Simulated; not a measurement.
# Nd2P2O8, PBE: a self-consistent calculation at fixed positions

Program: an electronic-structure code (development build), plane waves with its own PAW datasets. The cell is a known structure type with other elements put in, then strained and with its atoms displaced. It was generated, and needn't be a real material.

## Input

Lengths are in Å, energies in eV and positions fractional. Keys for the starting density, mixing and convergence are left out.

```yaml
crystal:
  lattice:
    - [-3.580548, 3.53953, 3.126246]
    - [3.565233, -3.554929, 3.126342]
    - [3.566189, 3.54057, -3.143856]
  atoms:
    - { symbol: Nd, position: [0.860688, 0.105682, 0.734054] }
    - { symbol: Nd, position: [0.128114, 0.868481, 0.245212] }
    - { symbol: P, position: [0.628135, 0.369838, 0.240379] }
    - { symbol: P, position: [0.371294, 0.614934, 0.74967] }
    - { symbol: O, position: [0.295222, 0.207633, 0.068548] }
    - { symbol: O, position: [0.226534, 0.652816, 0.924643] }
    - { symbol: O, position: [0.653038, 0.227998, 0.431113] }
    - { symbol: O, position: [0.201311, 0.281498, 0.570014] }
    - { symbol: O, position: [0.710127, 0.796989, 0.925125] }
    - { symbol: O, position: [0.781582, 0.699772, 0.415832] }
    - { symbol: O, position: [0.385721, 0.792922, 0.588167] }
    - { symbol: O, position: [0.793148, 0.359979, 0.072467] }
kpoints:
  mp_grid: { grid: [4, 4, 4], shift: [0.5, 0.0, 0.0] }
magnetization:
  spin_polarized: false
scf:
  occupations: { method: fermi_dirac }
  lower_state_search: "off"
hamiltonian:
  pseudopotentials: { kind: paw }
  xc: pbe
basis:
  ecutwfc: 420
```

## Result

- Free energy: -20724.1262 eV per cell, -1727.0105 eV per atom (its zero depends on the PAW datasets)
- Energy extrapolated to zero smearing: -20723.4957 eV per cell
- Valence electrons: 86
- k-points at the start of the run: 32
- Spin: not polarised

Electrons near each atom are the smooth valence density's integral over a sphere (radii in Å: Nd 1.40, P 1.39, O 0.95). The spheres may overlap, only waves up to 11 Å⁻¹ are summed, and the values aren't ionic charges.

| Atom | Electrons |
|---|---|
| Nd 1 | 11.56 |
| Nd 2 | 11.50 |
| P 3 | 8.87 |
| P 4 | 8.89 |
| O 5 | 5.86 |
| O 6 | 5.88 |
| O 7 | 5.85 |
| O 8 | 5.85 |
| O 9 | 5.86 |
| O 10 | 5.87 |
| O 11 | 5.87 |
| O 12 | 5.85 |

Long-wave Fourier components of the smooth valence density, as the integral over the cell of the density times exp(-iG·r), in electrons:

| h k l | d, Å | Re | Im |
|---|---|---|---|
| 1 -1 0 | 5.035 | -0.78 | 0.70 |
| 0 0 1 | 5.014 | -0.18 | 0.40 |
| 1 0 -1 | 4.713 | 4.20 | -0.42 |
| 0 1 -1 | 4.698 | -3.84 | -0.36 |
| 0 1 0 | 4.690 | 5.94 | 0.89 |
| 1 0 0 | 4.675 | 3.80 | 1.40 |
| 1 -1 -1 | 3.566 | 28.0 | -1.76 |
| 1 -1 1 | 3.540 | -29.0 | -1.01 |
| 1 1 -1 | 3.126 | 1.10 | 1.15 |
| 2 -1 -1 | 2.844 | -5.15 | -0.25 |
| 1 0 -2 | 2.842 | 2.69 | 0.63 |
| 1 -2 0 | 2.839 | 4.30 | 1.54 |
| 1 -2 1 | 2.834 | 2.86 | 1.11 |
| 0 1 -2 | 2.832 | 3.55 | -0.70 |

This state isn't known to be the ground state. Spin polarisation was switched off, and a magnetic state may lie much lower.
